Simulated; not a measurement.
# Sb2Na2Ti2O, PBE: a self-consistent calculation at fixed positions

Program: an electronic-structure code (development build), plane waves with its own PAW datasets. The cell is strained, with displaced atoms. It was generated, and needn't be a real material.

## Input

Lengths are in Å, energies in eV and positions fractional. Keys for the starting density, mixing and convergence are left out.

```yaml
crystal:
  lattice:
    - [0.0091, 4.214933, -0.006119]
    - [4.21557, 0.0091, 0.008826]
    - [2.094739, 2.124217, -8.41465]
  atoms:
    - { symbol: Sb, position: [0.111774, 0.124543, 0.749278] }
    - { symbol: Sb, position: [0.880696, 0.8727, 0.242602] }
    - { symbol: Na, position: [0.322186, 0.31823, 0.368832] }
    - { symbol: Na, position: [0.687608, 0.678355, 0.640515] }
    - { symbol: Ti, position: [0.508148, 0.012413, 0.998291] }
    - { symbol: Ti, position: [0.997334, 0.506927, 0.001821] }
    - { symbol: O, position: [0.482366, 0.509012, 0.999704] }
kpoints:
  mp_grid: { grid: [5, 5, 2], shift: [0.0, 0.5, 0.5] }
magnetization:
  spin_polarized: false
scf:
  occupations: { method: fermi_dirac }
  lower_state_search: "off"
hamiltonian:
  pseudopotentials: { kind: paw }
  xc: pbe
total_charge: -1
basis:
  ecutwfc: 420
```

## Result

- Free energy: -21504.6915 eV per cell, -3072.0988 eV per atom (its zero depends on the PAW datasets)
- Energy extrapolated to zero smearing: -21504.6307 eV per cell
- Valence electrons: 79
- k-points at the start of the run: 25
- Spin: not polarised

Electrons near each atom are the smooth valence density's integral over a sphere (radii in Å: Sb 1.40, Na 1.40, Ti 1.40, O 0.95). The spheres may overlap, only waves up to 11 Å⁻¹ are summed, and the values aren't ionic charges.

| Atom | Electrons |
|---|---|
| Sb 1 | 13.32 |
| Sb 2 | 13.33 |
| Na 3 | 8.32 |
| Na 4 | 8.33 |
| Ti 5 | 11.02 |
| Ti 6 | 11.04 |
| O 7 | 5.71 |

Long-wave Fourier components of the smooth valence density, as its integral over the cell times exp(-iG·r), in electrons:

| h k l | d, Å | Re | Im |
|---|---|---|---|
| 0 0 1 | 8.416 | 17.5 | 0.35 |
| 0 0 2 | 4.208 | -1.28 | -1.03 |
| 0 1 0 | 4.093 | 4.24 | 0.05 |
| 1 0 1 | 4.091 | 3.88 | 0.96 |
| 1 0 0 | 4.086 | 5.51 | 0.64 |
| 0 1 1 | 4.085 | 5.08 | 0.83 |
| 0 1 -1 | 3.377 | -5.03 | 0.59 |
| 1 0 2 | 3.375 | -5.46 | -2.60 |
| 1 0 -1 | 3.365 | -4.05 | 0.21 |
| 0 1 2 | 3.364 | -4.58 | -1.09 |
| 1 1 1 | 2.987 | 20.9 | 1.79 |
| 1 -1 0 | 2.974 | 20.8 | -0.16 |
| 1 1 0 | 2.816 | -17.0 | 1.52 |
| 1 1 2 | 2.814 | -18.3 | 2.01 |

This state isn't known to be the ground state.
